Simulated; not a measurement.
# I, a composed functional: a self-consistent calculation at fixed positions

Program: an electronic-structure code (development build), plane waves with its own PAW datasets. The system is an isolated atom, molecule or cluster in a periodic box.

## Input

Lengths are in Å, energies in eV and positions fractional. Keys for the starting density, mixing and convergence are left out.

```yaml
crystal:
  lattice:
    - [10.61662, 0.0, 0.0]
    - [0.0, 10.909289, 0.0]
    - [0.0, 0.0, 9.382659]
  atoms:
    - { symbol: I, position: [0.733972, 0.754784, 0.209677] }
kpoints:
  mp_grid: { grid: [1, 1, 1], shift: [0.0, 0.0, 0.0] }
magnetization:
  spin_polarized: false
scf:
  occupations: { method: fermi_dirac }
  lower_state_search: "off"
hamiltonian:
  pseudopotentials: { kind: paw }
  xc: { exchange: b88, correlation: pbe }
basis:
  ecutwfc: 420
```

## Result

- Free energy: -7533.7578 eV per cell, -7533.7578 eV per atom (its zero depends on the PAW datasets)
- Energy extrapolated to zero smearing: -7533.6226 eV per cell
- Valence electrons: 17
- k-points at the start of the run: 1
- Spin: not polarised

Electrons near each atom are the smooth valence density's integral over a sphere (radii in Å: I 1.40). The spheres may overlap, only waves up to 11 Å⁻¹ are summed, and the values aren't ionic charges.

| Atom | Electrons |
|---|---|
| I 1 | 14.89 |

Long-wave Fourier components of the smooth valence density, as its integral over the cell times exp(-iG·r), in electrons:

| h k l | d, Å | Re | Im |
|---|---|---|---|
| 0 1 0 | 10.909 | 0.49 | 16.2 |
| 1 0 0 | 10.617 | -1.63 | 16.1 |
| 0 0 1 | 9.383 | 4.00 | -15.4 |
| 1 1 0 | 7.608 | -15.4 | -1.09 |
| 1 -1 0 | 7.608 | 15.3 | 2.01 |
| 0 1 1 | 7.114 | 14.8 | 3.37 |
| 0 1 -1 | 7.114 | -14.6 | 4.26 |
| 1 0 1 | 7.030 | 14.2 | 5.27 |
| 1 0 -1 | 7.030 | -15.0 | 2.31 |
| 1 1 1 | 5.910 | -4.63 | 13.8 |
| 1 1 -1 | 5.910 | -2.64 | -14.3 |
| 1 -1 1 | 5.910 | 5.44 | -13.5 |
| 1 -1 -1 | 5.910 | 1.78 | 14.4 |
| 0 2 0 | 5.455 | -14.1 | 0.85 |

This state isn't known to be the ground state.
